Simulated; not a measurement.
# As4Li4O12, PBE: a self-consistent calculation at fixed positions

Program: an electronic-structure code (development build), plane waves with its own PAW datasets. The cell is a slab in vacuum. It was generated, and needn't be a real material.

## Input

Lengths are in Å, energies in eV and positions fractional. Keys for the starting density, mixing and convergence are left out.

```yaml
crystal:
  lattice:
    - [5.040123, 0.0, 0.0]
    - [-2.657866, 4.940163, 0.0]
    - [0.0, 0.0, 21.57320781]
  atoms:
    - { symbol: As, position: [0.376796, 0.005371, 0.34259842] }
    - { symbol: As, position: [0.761888, 0.727025, 0.51522334] }
    - { symbol: As, position: [0.857705, 0.851979, 0.39789348] }
    - { symbol: As, position: [0.224517, 0.633877, 0.57678996] }
    - { symbol: Li, position: [0.522456, 0.227402, 0.47976017] }
    - { symbol: Li, position: [0.936958, 0.983544, 0.66497093] }
    - { symbol: Li, position: [0.150256, 0.475778, 0.430222] }
    - { symbol: Li, position: [0.537806, 0.215243, 0.61496001] }
    - { symbol: O, position: [0.586412, 0.789045, 0.33502907] }
    - { symbol: O, position: [0.009975, 0.520567, 0.50706991] }
    - { symbol: O, position: [0.597232, 0.625759, 0.45275924] }
    - { symbol: O, position: [0.997422, 0.3584, 0.62816424] }
    - { symbol: O, position: [0.071316, 0.682486, 0.38433087] }
    - { symbol: O, position: [0.46378, 0.480407, 0.55312117] }
    - { symbol: O, position: [0.622897, 0.094577, 0.40483376] }
    - { symbol: O, position: [0.046319, 0.852457, 0.5749287] }
    - { symbol: O, position: [0.040282, 0.012476, 0.47599647] }
    - { symbol: O, position: [0.457627, 0.805861, 0.64793742] }
    - { symbol: O, position: [0.121297, 0.148452, 0.3568366] }
    - { symbol: O, position: [0.570152, 0.989457, 0.53601369] }
kpoints:
  mp_grid: { grid: [4, 4, 1], shift: [0.5, 0.5, 0.0] }
magnetization:
  spin_polarized: false
scf:
  occupations: { method: fermi_dirac }
hamiltonian:
  pseudopotentials: { kind: paw }
  xc: pbe
basis:
  ecutwfc: 420
efield:
  axis: 3
  dipole_correction: true
  amplitude: 0.059
```

## Result

- Free energy: -27043.3833 eV per cell, -1352.1692 eV per atom (its zero depends on the PAW datasets)
- Energy extrapolated to zero smearing: -27043.2309 eV per cell
- Valence electrons: 144
- k-points at the start of the run: 8
- Spin: not polarised

Electrons near each atom are the smooth valence density's integral over a sphere (radii in Å: As 1.40, Li 1.40, O 0.95). The spheres may overlap, only waves up to 11 Å⁻¹ are summed, and the values aren't ionic charges.

| Atom | Electrons |
|---|---|
| As 1 | 15.16 |
| As 2 | 17.28 |
| As 3 | 16.12 |
| As 4 | 15.88 |
| Li 5 | 3.52 |
| Li 6 | 2.56 |
| Li 7 | 3.97 |
| Li 8 | 2.81 |
| O 9 | 5.66 |
| O 10 | 5.77 |
| O 11 | 6.14 |
| O 12 | 5.61 |
| O 13 | 5.79 |
| O 14 | 5.89 |
| O 15 | 5.75 |
| O 16 | 5.81 |
| O 17 | 5.78 |
| O 18 | 5.52 |
| O 19 | 5.75 |
| O 20 | 5.54 |

Long-wave Fourier components of the smooth valence density, as the integral over the cell of the density times exp(-iG·r), in electrons:

| h k l | d, Å | Re | Im |
|---|---|---|---|
| 0 0 1 | 21.573 | -115 | -14.6 |
| 0 0 2 | 10.787 | 50.7 | 14.1 |
| 0 0 3 | 7.191 | 6.63 | 1.97 |
| 0 0 4 | 5.393 | -26.5 | -20.4 |
| 0 1 0 | 4.940 | 15.3 | 38.1 |
| 0 1 1 | 4.816 | -4.63 | -52.5 |
| 0 1 -1 | 4.816 | -8.10 | -12.2 |
| 1 -1 0 | 4.540 | 2.98 | 3.27 |
| 0 1 2 | 4.492 | -12.8 | 45.8 |
| 0 1 -2 | 4.492 | -11.2 | -7.68 |
| 1 -1 1 | 4.442 | -16.0 | -9.66 |
| 1 -1 -1 | 4.442 | 4.67 | 6.35 |
| 1 0 0 | 4.439 | 2.37 | 0.98 |
| 1 0 1 | 4.348 | -1.17 | -0.86 |

This state isn't known to be the ground state.
